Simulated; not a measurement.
# Nb4P4S4, PBE +U: a self-consistent calculation at fixed positions

Program: an electronic-structure code (development build), plane waves with its own PAW datasets. The cell is strained, with displaced atoms. It was generated, and needn't be a real material.

## Input

Lengths are in Å, energies in eV and positions fractional. Keys for the starting density, mixing and convergence are left out.

```yaml
crystal:
  lattice:
    - [-0.003807, -0.005164, 4.827271]
    - [7.012563, 0.006845, -0.00554]
    - [1.760957, 6.071964, -2.421512]
  atoms:
    - { symbol: Nb, position: [0.624945, 0.436823, 0.243862] }
    - { symbol: Nb, position: [0.621098, 0.944613, 0.244681] }
    - { symbol: Nb, position: [0.389845, 0.05914, 0.761168] }
    - { symbol: Nb, position: [0.363623, 0.560236, 0.748489] }
    - { symbol: P, position: [0.242819, 0.245998, 0.009625] }
    - { symbol: P, position: [0.237459, 0.755897, 0.996366] }
    - { symbol: P, position: [0.75735, 0.257782, 0.987666] }
    - { symbol: P, position: [0.777851, 0.751888, 0.00633] }
    - { symbol: S, position: [0.217761, 0.386487, 0.421538] }
    - { symbol: S, position: [0.209082, 0.894869, 0.426634] }
    - { symbol: S, position: [0.782979, 0.102745, 0.584984] }
    - { symbol: S, position: [0.788596, 0.607356, 0.58007] }
kpoints:
  mp_grid: { grid: [4, 3, 3], shift: [0.0, 0.0, 0.5] }
magnetization:
  spin_polarized: false
scf:
  occupations: { method: fermi_dirac }
  lower_state_search: "off"
hamiltonian:
  pseudopotentials: { kind: paw }
  xc: pbe
  hubbard:
    projectors: all-electron-ortho-atomic
    sites: [{ species: Nb, l: d, u_eff: 3.98 }]
basis:
  ecutwfc: 420
```

## Result

- Free energy: -24831.1176 eV per cell, -2069.2598 eV per atom (its zero depends on the PAW datasets)
- Energy extrapolated to zero smearing: -24831.0522 eV per cell
- Valence electrons: 96
- k-points at the start of the run: 19
- Spin: not polarised

Electrons near each atom are the smooth valence density's integral over a sphere (radii in Å: Nb 1.40, P 1.39, S 1.32). The spheres may overlap, only waves up to 11 Å⁻¹ are summed, and the values aren't ionic charges.

| Atom | Electrons |
|---|---|
| Nb 1 | 11.23 |
| Nb 2 | 11.27 |
| Nb 3 | 11.31 |
| Nb 4 | 11.23 |
| P 5 | 4.83 |
| P 6 | 4.82 |
| P 7 | 4.82 |
| P 8 | 4.77 |
| S 9 | 5.39 |
| S 10 | 5.40 |
| S 11 | 5.39 |
| S 12 | 5.40 |

Eigenvalues of the Hubbard occupation matrices (for one spin):

- Nb 1 4d: 0.32 0.34 0.38 0.43 0.55
- Nb 2 4d: 0.32 0.33 0.38 0.42 0.57
- Nb 3 4d: 0.31 0.35 0.39 0.43 0.55
- Nb 4 4d: 0.31 0.34 0.38 0.42 0.56

Long-wave Fourier components of the smooth valence density, as its integral over the cell times exp(-iG·r), in electrons:

| h k l | d, Å | Re | Im |
|---|---|---|---|
| 0 1 0 | 6.734 | 0.60 | -0.53 |
| 0 0 1 | 6.068 | -0.29 | 0.35 |
| 0 1 1 | 5.304 | 0.05 | -0.36 |
| 1 0 -1 | 4.489 | -21.5 | 0.12 |
| 1 0 0 | 4.482 | -22.1 | 0.00 |
| 0 1 -1 | 3.988 | 0.99 | -0.28 |
| 1 -1 -1 | 3.929 | 0.30 | 0.48 |
| 1 1 0 | 3.921 | -0.58 | 1.83 |
| 1 1 -1 | 3.567 | 0.63 | -0.16 |
| 1 -1 0 | 3.567 | -1.53 | -0.51 |
| 0 2 1 | 3.370 | 15.8 | 0.38 |
| 0 2 0 | 3.367 | 16.1 | 0.33 |
| 0 1 2 | 3.111 | 0.67 | 1.37 |
| 1 0 -2 | 3.104 | 11.4 | -0.45 |

This state isn't known to be the ground state.
